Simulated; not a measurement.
# Ga2Cr2Ta2, BLYP +U with spin-orbit coupling: a self-consistent calculation at fixed positions

Program: an electronic-structure code (development build), plane waves with its own PAW datasets. The cell is a known structure type with other elements put in, at an estimated volume. It was generated, and needn't be a real material.

## Input

Lengths are in Å, energies in eV and positions fractional. Keys for the starting density, mixing and convergence are left out.

```yaml
crystal:
  lattice:
    - [3.347764, 0.0, 0.0]
    - [0.0, 3.347764, 0.0]
    - [0.0, 0.0, 7.517401]
  atoms:
    - { symbol: Ga, position: [0.0, 0.0, 0.0] }
    - { symbol: Ga, position: [0.5, 0.5, 0.0] }
    - { symbol: Cr, position: [0.5, 0.0, 0.609] }
    - { symbol: Cr, position: [0.0, 0.5, 0.391] }
    - { symbol: Ta, position: [0.5, 0.0, 0.256] }
    - { symbol: Ta, position: [0.0, 0.5, 0.744] }
kpoints:
  mp_grid: { grid: [5, 5, 3], shift: [0.0, 0.0, 0.0] }
magnetization:
  noncollinear: true
  spin_orbit: true
scf:
  occupations: { method: fermi_dirac, width: 0.0771 }
hamiltonian:
  pseudopotentials: { kind: paw_fr }
  xc: blyp
  hubbard:
    projectors: all-electron-ortho-atomic
    sites: [{ species: Ta, l: d, u_eff: 2.41 }]
basis:
  ecutwfc: 420
```

## Result

- Free energy: -34301.9669 eV per cell, -5716.9945 eV per atom (its zero depends on the PAW datasets)
- Energy extrapolated to zero smearing: -34301.9179 eV per cell
- Valence electrons: 80
- k-points at the start of the run: 12
- Spin: spinor wavefunctions, with every site's spin moment under 0.01 μB

Electrons near each atom are the smooth valence density's integral over a sphere (radii in Å: Ga 1.40, Cr 1.40, Ta 1.40). The spheres may overlap, only waves up to 11 Å⁻¹ are summed, and the values aren't ionic charges.

| Atom | Electrons |
|---|---|
| Ga 1 | 13.05 |
| Ga 2 | 13.05 |
| Cr 3 | 13.71 |
| Cr 4 | 13.71 |
| Ta 5 | 11.72 |
| Ta 6 | 11.72 |

Eigenvalues of the Hubbard occupation matrices (spin and orbital together):

- Ta 5 5d: 0.35 0.35 0.41 0.41 0.41 0.41 0.48 0.48 0.49 0.49
- Ta 6 5d: 0.35 0.35 0.41 0.41 0.41 0.41 0.48 0.48 0.49 0.49

Long-wave Fourier components of the smooth valence density, as its integral over the cell times exp(-iG·r), in electrons:

| h k l | d, Å | Re | Im |
|---|---|---|---|
| 0 0 1 | 7.517 | 3.20 | 0.00 |
| 0 0 2 | 3.759 | 8.05 | 0.00 |
| 0 1 1 | 3.058 | 0.00 | -1.49 |
| 0 1 -1 | 3.058 | 0.00 | 1.49 |
| 1 0 1 | 3.058 | 0.00 | 1.49 |
| 1 0 -1 | 3.058 | 0.00 | -1.49 |
| 0 0 3 | 2.506 | 25.2 | 0.00 |
| 0 1 2 | 2.500 | 0.00 | -15.3 |
| 0 1 -2 | 2.500 | 0.00 | 15.3 |
| 1 0 2 | 2.500 | 0.00 | 15.3 |
| 1 0 -2 | 2.500 | 0.00 | -15.3 |
| 1 1 0 | 2.367 | -9.31 | 0.00 |
| 1 -1 0 | 2.367 | -9.31 | 0.00 |
| 1 1 1 | 2.258 | 27.1 | 0.00 |

This state isn't known to be the ground state.
